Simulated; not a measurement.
# VSe6AgSi2, a composed functional: a self-consistent calculation at fixed positions

Program: an electronic-structure code (development build), plane waves with its own PAW datasets. The cell is a known structure type with other elements put in, then strained and with its atoms displaced. It was generated, and needn't be a real material.

## Input

Lengths are in Å, energies in eV and positions fractional. Keys for the starting density, mixing and convergence are left out.

```yaml
crystal:
  lattice:
    - [6.395258, 0.026162, 0.064511]
    - [3.174892, -5.569419, 0.067399]
    - [1.969957, 0.050964, -6.735261]
  atoms:
    - { symbol: V, position: [0.325098, 0.346384, 0.997001] }
    - { symbol: Se, position: [0.392123, 0.646438, 0.719855] }
    - { symbol: Se, position: [0.967033, 0.650678, 0.262969] }
    - { symbol: Ag, position: [0.670422, 0.66334, 0.00865] }
    - { symbol: Se, position: [0.729504, 0.030514, 0.74791] }
    - { symbol: Se, position: [0.235599, 0.046533, 0.245157] }
    - { symbol: Si, position: [0.051659, 0.002374, 0.841469] }
    - { symbol: Si, position: [0.949011, 0.0027, 0.168565] }
    - { symbol: Se, position: [0.55657, 0.320843, 0.249678] }
    - { symbol: Se, position: [0.130264, 0.31464, 0.748399] }
kpoints:
  mp_grid: { grid: [4, 3, 3], shift: [0.5, 0.5, 0.5] }
magnetization:
  spin_polarized: false
scf:
  occupations: { method: gaussian, width: 0.0309 }
  lower_state_search: "off"
hamiltonian:
  pseudopotentials: { kind: paw }
  xc: { exchange: r2scan, correlation: pbe }
basis:
  ecutwfc: 500
```

## Result

- Free energy: -44668.1314 eV per cell, -4466.8131 eV per atom (its zero depends on the PAW datasets)
- Energy extrapolated to zero smearing: -44668.1314 eV per cell
- Valence electrons: 136
- k-points at the start of the run: 18
- Spin: not polarised

Electrons near each atom are the smooth valence density's integral over a sphere (radii in Å: V 1.40, Se 1.40, Ag 1.40, Si 1.40). The spheres may overlap, only waves up to 11 Å⁻¹ are summed, and the values aren't ionic charges.

| Atom | Electrons |
|---|---|
| V 1 | 11.91 |
| Se 2 | 15.04 |
| Se 3 | 15.12 |
| Ag 4 | 17.85 |
| Se 5 | 15.09 |
| Se 6 | 15.16 |
| Si 7 | 3.83 |
| Si 8 | 3.95 |
| Se 9 | 15.10 |
| Se 10 | 15.11 |

Long-wave Fourier components of the smooth valence density, as its integral over the cell times exp(-iG·r), in electrons:

| h k l | d, Å | Re | Im |
|---|---|---|---|
| 0 0 1 | 6.754 | 28.2 | -1.01 |
| 0 1 0 | 5.582 | -10.6 | -4.63 |
| 1 0 0 | 5.401 | -9.24 | -6.52 |
| 1 1 0 | 5.381 | -10.3 | 6.56 |
| 1 0 1 | 4.832 | -8.24 | 1.16 |
| 1 1 1 | 4.780 | -12.4 | -1.03 |
| 0 1 -1 | 4.330 | -9.21 | 1.13 |
| 0 1 1 | 4.276 | -8.88 | 2.88 |
| 1 1 -1 | 3.803 | -11.0 | -8.79 |
| 1 0 -1 | 3.791 | -9.31 | 9.06 |
| 0 0 2 | 3.377 | -47.6 | -4.80 |
| 1 0 2 | 3.241 | -11.9 | 18.1 |
| 1 1 2 | 3.214 | -13.0 | -17.7 |
| 1 -1 0 | 3.191 | 25.3 | 0.86 |

This state isn't known to be the ground state.
